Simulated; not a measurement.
# LaCo2Si2, PBE: a self-consistent calculation at fixed positions

Program: an electronic-structure code (development build), plane waves with its own PAW datasets. The cell is a crystal's, with a point defect. It was generated, and needn't be a real material.

## Input

Lengths are in Å, energies in eV and positions fractional. Keys for the starting density, mixing and convergence are left out.

```yaml
crystal:
  lattice:
    - [-0.017401, 4.122601, -0.007387]
    - [4.095143, -0.017401, 0.0164]
    - [2.0183, 2.061866, -5.187023]
  atoms:
    - { symbol: La, position: [0.974986, 0.001831, 0.023969] }
    - { symbol: Co, position: [0.355407, 0.342567, 0.280178] }
    - { symbol: Si, position: [0.612975, 0.610794, 0.741506] }
    - { symbol: Co, position: [0.784124, 0.301741, 0.501613] }
    - { symbol: Si, position: [0.239815, 0.749039, 0.505681] }
kpoints:
  mp_grid: { grid: [5, 5, 4], shift: [0.5, 0.5, 0.0] }
magnetization:
  spin_polarized: false
scf:
  occupations: { method: cold, width: 0.0116 }
  lower_state_search: "off"
hamiltonian:
  pseudopotentials: { kind: paw }
  xc: pbe
basis:
  ecutwfc: 420
```

## Result

- Free energy: -17775.4263 eV per cell, -3555.0853 eV per atom (its zero depends on the PAW datasets)
- Energy extrapolated to zero smearing: -17775.4263 eV per cell
- Valence electrons: 53
- k-points at the start of the run: 51
- Spin: not polarised

Electrons near each atom are the smooth valence density's integral over a sphere (radii in Å: La 1.40, Co 1.39, Si 1.40). The spheres may overlap, only waves up to 11 Å⁻¹ are summed, and the values aren't ionic charges.

| Atom | Electrons |
|---|---|
| La 1 | 8.24 |
| Co 2 | 16.86 |
| Si 3 | 3.63 |
| Co 4 | 16.90 |
| Si 5 | 3.57 |

Long-wave Fourier components of the smooth valence density, as its integral over the cell times exp(-iG·r), in electrons:

| h k l | d, Å | Re | Im |
|---|---|---|---|
| 0 0 1 | 5.191 | -13.4 | -13.3 |
| 1 0 1 | 3.836 | -7.89 | -2.71 |
| 1 0 0 | 3.827 | -1.35 | 2.90 |
| 0 1 0 | 3.820 | -7.95 | -22.1 |
| 0 1 1 | 3.799 | -1.00 | 18.8 |
| 1 -1 0 | 2.918 | 3.74 | -1.88 |
| 1 1 1 | 2.893 | 5.39 | 8.44 |
| 1 0 2 | 2.655 | 16.6 | 15.8 |
| 0 1 -1 | 2.654 | 18.1 | 6.98 |
| 1 0 -1 | 2.646 | 11.5 | -14.7 |
| 0 1 2 | 2.633 | 9.12 | -4.92 |
| 0 0 2 | 2.596 | 3.61 | 3.05 |
| 1 -1 1 | 2.552 | 11.8 | -9.20 |
| 1 -1 -1 | 2.535 | 13.3 | 13.2 |

This state isn't known to be the ground state.
